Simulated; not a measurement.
# F2C2Cl2Pb4Ca2Au4Ge4, PBE: a self-consistent calculation at fixed positions

Program: an electronic-structure code (development build), plane waves with its own PAW datasets. The cell is a stack of two films. It was generated, and needn't be a real material.

## Input

Lengths are in Å, energies in eV and positions fractional. Keys for the starting density, mixing and convergence are left out.

```yaml
crystal:
  lattice:
    - [5.819244, 0.29381, 0.015062]
    - [-2.483036, 5.619312, 0.19772]
    - [0.030803, 0.423108, 12.393938]
  atoms:
    - { symbol: F, position: [0.775686, 0.030657, 0.435206] }
    - { symbol: F, position: [0.278439, 0.028458, 0.435068] }
    - { symbol: C, position: [0.781964, 0.028944, 0.183349] }
    - { symbol: C, position: [0.266424, 0.024697, 0.184097] }
    - { symbol: Cl, position: [0.775343, 0.529033, 0.071873] }
    - { symbol: Cl, position: [0.277384, 0.525554, 0.29663] }
    - { symbol: Pb, position: [0.424183, 0.824038, 0.072127] }
    - { symbol: Pb, position: [0.928206, 0.823727, 0.293697] }
    - { symbol: Pb, position: [0.137793, 0.248775, 0.068636] }
    - { symbol: Pb, position: [0.631214, 0.239949, 0.293801] }
    - { symbol: Ca, position: [0.232355, 0.411715, 0.566108] }
    - { symbol: Ca, position: [0.7322, 0.895379, 0.811178] }
    - { symbol: Au, position: [0.729313, 0.397019, 0.687891] }
    - { symbol: Au, position: [0.236821, 0.904976, 0.938859] }
    - { symbol: Au, position: [0.232613, 0.905275, 0.691704] }
    - { symbol: Au, position: [0.733864, 0.408259, 0.935054] }
    - { symbol: Ge, position: [0.615401, 0.020687, 0.567152] }
    - { symbol: Ge, position: [0.108937, 0.527016, 0.813963] }
    - { symbol: Ge, position: [0.861425, 0.786729, 0.565046] }
    - { symbol: Ge, position: [0.352658, 0.283331, 0.815104] }
kpoints:
  mp_grid: { grid: [4, 3, 2], shift: [0.5, 0.0, 0.0] }
magnetization:
  spin_polarized: false
scf:
  occupations: { method: fermi_dirac }
  lower_state_search: "off"
hamiltonian:
  pseudopotentials: { kind: paw }
  xc: pbe
basis:
  ecutwfc: 420
```

## Result

- Free energy: -125303.9609 eV per cell, -6265.1980 eV per atom (its zero depends on the PAW datasets)
- Energy extrapolated to zero smearing: -125303.8335 eV per cell
- Valence electrons: 244
- k-points at the start of the run: 12
- Spin: not polarised

Electrons near each atom are the smooth valence density's integral over a sphere (radii in Å: F 0.96, C 1.06, Cl 1.28, Pb 1.40, Ca 1.40, Au 1.40, Ge 1.40). The spheres may overlap, only waves up to 11 Å⁻¹ are summed, and the values aren't ionic charges.

| Atom | Electrons |
|---|---|
| F 1 | 6.74 |
| F 2 | 6.63 |
| C 3 | 3.55 |
| C 4 | 3.57 |
| Cl 5 | 7.05 |
| Cl 6 | 6.19 |
| Pb 7 | 12.62 |
| Pb 8 | 12.06 |
| Pb 9 | 12.09 |
| Pb 10 | 11.97 |
| Ca 11 | 8.28 |
| Ca 12 | 8.37 |
| Au 13 | 17.97 |
| Au 14 | 18.41 |
| Au 15 | 17.99 |
| Au 16 | 18.58 |
| Ge 17 | 13.19 |
| Ge 18 | 13.12 |
| Ge 19 | 12.92 |
| Ge 20 | 13.12 |

Long-wave Fourier components of the smooth valence density, as its integral over the cell times exp(-iG·r), in electrons:

| h k l | d, Å | Re | Im |
|---|---|---|---|
| 0 0 1 | 12.371 | 12.5 | 37.9 |
| 0 0 2 | 6.186 | -4.00 | -2.78 |
| 0 1 0 | 5.727 | 19.5 | -3.25 |
| 1 0 0 | 5.439 | 0.14 | -1.09 |
| 0 1 1 | 5.340 | -19.2 | -20.6 |
| 0 1 -1 | 5.065 | -20.6 | 9.46 |
| 1 0 1 | 5.038 | 7.31 | -22.4 |
| 1 0 -1 | 4.923 | -9.22 | -21.7 |
| 1 -1 0 | 4.922 | -21.5 | -39.8 |
| 1 -1 -1 | 4.623 | -31.2 | 3.67 |
| 1 -1 1 | 4.525 | 11.2 | -24.1 |
| 0 1 2 | 4.356 | 22.6 | -1.02 |
| 1 0 2 | 4.149 | 2.14 | 4.98 |
| 0 0 3 | 4.124 | 14.6 | 14.9 |

This state isn't known to be the ground state.
